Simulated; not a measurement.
# PdSi3Eu, r2SCAN: a self-consistent calculation at fixed positions

Program: an electronic-structure code (development build), plane waves with its own PAW datasets. The cell is a known structure type with other elements put in, then strained and with its atoms displaced. It was generated, and needn't be a real material.

## Input

Lengths are in Å, energies in eV and positions fractional. Keys for the starting density, mixing and convergence are left out.

```yaml
crystal:
  lattice:
    - [4.552817, 0.023327, -0.070385]
    - [0.023327, 4.183523, -0.093969]
    - [-0.070385, -0.093969, 4.3385]
  atoms:
    - { symbol: Pd, position: [0.009728, 0.992975, 0.992371] }
    - { symbol: Si, position: [0.524368, 0.99579, 0.005244] }
    - { symbol: Si, position: [0.996211, 0.505746, 0.991791] }
    - { symbol: Si, position: [0.998402, 0.9913, 0.520204] }
    - { symbol: Eu, position: [0.48571, 0.47091, 0.493362] }
kpoints:
  mp_grid: { grid: [4, 4, 4], shift: [0.5, 0.5, 0.0] }
magnetization:
  spin_polarized: false
scf:
  occupations: { method: fermi_dirac }
  lower_state_search: standard
hamiltonian:
  pseudopotentials: { kind: paw }
  xc: r2scan
basis:
  ecutwfc: 500
```

## Result

- Free energy: -17672.8006 eV per cell, -3534.5601 eV per atom (its zero depends on the PAW datasets)
- Energy extrapolated to zero smearing: -17672.6976 eV per cell
- Valence electrons: 47
- k-points at the start of the run: 32
- Spin: not polarised

Electrons near each atom are the smooth valence density's integral over a sphere (radii in Å: Pd 1.40, Si 1.40, Eu 1.40). The spheres may overlap, only waves up to 11 Å⁻¹ are summed, and the values aren't ionic charges.

| Atom | Electrons |
|---|---|
| Pd 1 | 18.63 |
| Si 2 | 3.65 |
| Si 3 | 4.18 |
| Si 4 | 3.99 |
| Eu 5 | 14.90 |

Long-wave Fourier components of the smooth valence density, as its integral over the cell times exp(-iG·r), in electrons:

| h k l | d, Å | Re | Im |
|---|---|---|---|
| 1 0 0 | 4.551 | 4.13 | -1.63 |
| 0 0 1 | 4.334 | 4.04 | 0.46 |
| 0 1 0 | 4.180 | 4.19 | -1.39 |
| 1 0 -1 | 3.189 | 21.0 | -0.92 |
| 1 1 0 | 3.094 | 20.3 | 2.74 |
| 1 0 1 | 3.090 | 20.5 | 1.63 |
| 0 1 -1 | 3.077 | 20.4 | 1.30 |
| 1 -1 0 | 3.064 | 20.4 | -2.08 |
| 0 1 1 | 2.945 | 19.5 | 3.25 |
| 1 1 -1 | 2.584 | 0.34 | -2.58 |
| 1 -1 1 | 2.515 | 0.40 | 0.02 |
| 1 -1 -1 | 2.489 | 0.45 | -0.47 |
| 1 1 1 | 2.456 | 0.98 | -1.92 |
| 2 0 0 | 2.276 | 16.7 | 0.10 |

This state isn't known to be the ground state.
